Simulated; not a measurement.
# Rb2F6Cu2, PBE +U: a self-consistent calculation at fixed positions

Program: an electronic-structure code (development build), plane waves with its own PAW datasets. The cell is a known structure type with other elements put in, at an estimated volume. It was generated, and needn't be a real material.

## Input

Lengths are in Å, energies in eV and positions fractional. Keys for the starting density, mixing and convergence are left out.

```yaml
crystal:
  lattice:
    - [8.36196972, 0.0, 0.0]
    - [0.0, 4.18098486, 0.0]
    - [0.0, 0.0, 4.18098486]
  atoms:
    - { symbol: Rb, position: [0.0, 0.0, 0.0] }
    - { symbol: Rb, position: [0.5, 0.0, 0.0] }
    - { symbol: F, position: [0.25, 0.5, 0.0] }
    - { symbol: F, position: [0.75, 0.5, 0.0] }
    - { symbol: F, position: [0.0, 0.5, 0.5] }
    - { symbol: F, position: [0.5, 0.5, 0.5] }
    - { symbol: F, position: [0.25, 0.0, 0.5] }
    - { symbol: F, position: [0.75, 0.0, 0.5] }
    - { symbol: Cu, position: [0.25, 0.5, 0.5], spin: 1.0 }
    - { symbol: Cu, position: [0.75, 0.5, 0.5], spin: -1.0 }
kpoints:
  mp_grid: { grid: [2, 4, 4], shift: [0.0, 0.5, 0.5] }
magnetization:
  spin_polarized: true
scf:
  occupations: { method: fermi_dirac }
  lower_state_search: "off"
hamiltonian:
  pseudopotentials: { kind: paw }
  xc: pbe
  hubbard:
    projectors: all-electron-ortho-atomic
    sites: [{ species: Cu, l: d, u_eff: 2.24 }]
basis:
  ecutwfc: 420
```

## Result

- Free energy: -24638.0780 eV per cell, -2463.8078 eV per atom (its zero depends on the PAW datasets)
- Energy extrapolated to zero smearing: -24638.0539 eV per cell
- Valence electrons: 98
- k-points at the start of the run: 6
- Spin: collinear
- Total spin moment of the cell: about 0.0 μB

Electrons near each atom are the smooth valence density's integral over a sphere (radii in Å: Rb 1.40, F 0.96, Cu 1.40). The spheres may overlap, only waves up to 11 Å⁻¹ are summed, and the values aren't ionic charges. The spin moments are the program's own, from other spheres that don't overlap.

| Atom | Electrons | Spin moment, μB |
|---|---|---|
| Rb 1 | 7.41 | 0.00 |
| Rb 2 | 7.41 | 0.00 |
| F 3 | 6.68 | 0.09 |
| F 4 | 6.68 | -0.09 |
| F 5 | 6.68 | 0.00 |
| F 6 | 6.68 | 0.00 |
| F 7 | 6.68 | 0.09 |
| F 8 | 6.68 | -0.09 |
| Cu 9 | 18.36 | 0.64 |
| Cu 10 | 18.36 | -0.64 |

Long-wave Fourier components of the smooth valence density, as its integral over the cell times exp(-iG·r), in electrons:

| h k l | d, Å | Re | Im |
|---|---|---|---|
| 0 0 1 | 4.181 | -33.0 | 0.00 |
| 0 1 0 | 4.181 | -33.0 | 0.00 |
| 2 0 0 | 4.181 | -33.1 | 0.00 |
| 0 1 1 | 2.956 | 25.8 | 0.00 |
| 0 1 -1 | 2.956 | 25.8 | 0.00 |
| 2 0 1 | 2.956 | 25.9 | 0.00 |
| 2 0 -1 | 2.956 | 25.9 | 0.00 |
| 2 1 0 | 2.956 | 25.9 | 0.00 |
| 2 -1 0 | 2.956 | 25.9 | 0.00 |
| 2 1 1 | 2.414 | 8.56 | 0.00 |
| 2 1 -1 | 2.414 | 8.56 | 0.00 |
| 2 -1 1 | 2.414 | 8.56 | 0.00 |
| 2 -1 -1 | 2.414 | 8.56 | 0.00 |
| 0 0 2 | 2.091 | 52.7 | 0.00 |

This state isn't known to be the ground state.
